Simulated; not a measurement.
# Ag4Ni4O8, RPBE: a self-consistent calculation at fixed positions

Program: an electronic-structure code (development build), plane waves with its own PAW datasets. The cell is a known structure type with other elements put in, at an estimated volume. It was generated, and needn't be a real material.

## Input

Lengths are in Å, energies in eV and positions fractional. Keys for the starting density, mixing and convergence are left out.

```yaml
crystal:
  lattice:
    - [5.24582397, 0.0, 0.0]
    - [0.0, 6.74148788, 0.0]
    - [0.0, 0.0, 5.15810665]
  atoms:
    - { symbol: Ag, position: [0.4498, 0.1246, 0.4947] }
    - { symbol: Ag, position: [0.5502, 0.8754, 0.9947] }
    - { symbol: Ag, position: [0.0502, 0.6246, 0.9947] }
    - { symbol: Ag, position: [0.9498, 0.3754, 0.4947] }
    - { symbol: Ni, position: [0.0615, 0.1242, 0.996] }
    - { symbol: Ni, position: [0.9385, 0.8758, 0.496] }
    - { symbol: Ni, position: [0.4385, 0.6242, 0.496] }
    - { symbol: Ni, position: [0.5615, 0.3758, 0.996] }
    - { symbol: O, position: [0.3782, 0.1733, 0.9261] }
    - { symbol: O, position: [0.6218, 0.8267, 0.4261] }
    - { symbol: O, position: [0.1218, 0.6733, 0.4261] }
    - { symbol: O, position: [0.8782, 0.3267, 0.9261] }
    - { symbol: O, position: [0.0423, 0.0833, 0.3317] }
    - { symbol: O, position: [0.9577, 0.9167, 0.8317] }
    - { symbol: O, position: [0.4577, 0.5833, 0.8317] }
    - { symbol: O, position: [0.5423, 0.4167, 0.3317] }
kpoints:
  mp_grid: { grid: [4, 3, 4], shift: [0.0, 0.0, 0.5] }
magnetization:
  spin_polarized: false
scf:
  occupations: { method: fermi_dirac }
  lower_state_search: "off"
hamiltonian:
  pseudopotentials: { kind: paw }
  xc: rpbe
basis:
  ecutwfc: 420
```

## Result

- Free energy: -58308.2303 eV per cell, -3644.2644 eV per atom (its zero depends on the PAW datasets)
- Energy extrapolated to zero smearing: -58307.9997 eV per cell
- Valence electrons: 196
- k-points at the start of the run: 12
- Spin: not polarised

Electrons near each atom are the smooth valence density's integral over a sphere (radii in Å: Ag 1.40, Ni 1.38, O 0.95). The spheres may overlap, only waves up to 11 Å⁻¹ are summed, and the values aren't ionic charges.

| Atom | Electrons |
|---|---|
| Ag 1 | 18.08 |
| Ag 2 | 18.08 |
| Ag 3 | 18.08 |
| Ag 4 | 18.08 |
| Ni 5 | 19.76 |
| Ni 6 | 19.76 |
| Ni 7 | 19.76 |
| Ni 8 | 19.76 |
| O 9 | 5.80 |
| O 10 | 5.80 |
| O 11 | 5.80 |
| O 12 | 5.80 |
| O 13 | 5.78 |
| O 14 | 5.78 |
| O 15 | 5.78 |
| O 16 | 5.78 |

Long-wave Fourier components of the smooth valence density, as its integral over the cell times exp(-iG·r), in electrons:

| h k l | d, Å | Re | Im |
|---|---|---|---|
| 1 1 0 | 4.140 | 9.56 | 0.00 |
| 1 -1 0 | 4.140 | 9.56 | 0.00 |
| 0 1 1 | 4.096 | -1.14 | -11.3 |
| 0 1 -1 | 4.096 | 1.14 | -11.3 |
| 0 2 0 | 3.371 | -0.47 | 0.00 |
| 1 1 1 | 3.229 | -1.06 | -6.46 |
| 1 1 -1 | 3.229 | 1.06 | -6.46 |
| 1 -1 1 | 3.229 | -1.06 | -6.46 |
| 1 -1 -1 | 3.229 | 1.06 | -6.46 |
| 1 2 0 | 2.836 | -48.4 | 0.00 |
| 1 -2 0 | 2.836 | 48.4 | 0.00 |
| 2 0 0 | 2.623 | 87.3 | 0.00 |
| 0 0 2 | 2.579 | 95.7 | 31.8 |
| 1 2 1 | 2.485 | -12.8 | -71.9 |

This state isn't known to be the ground state.
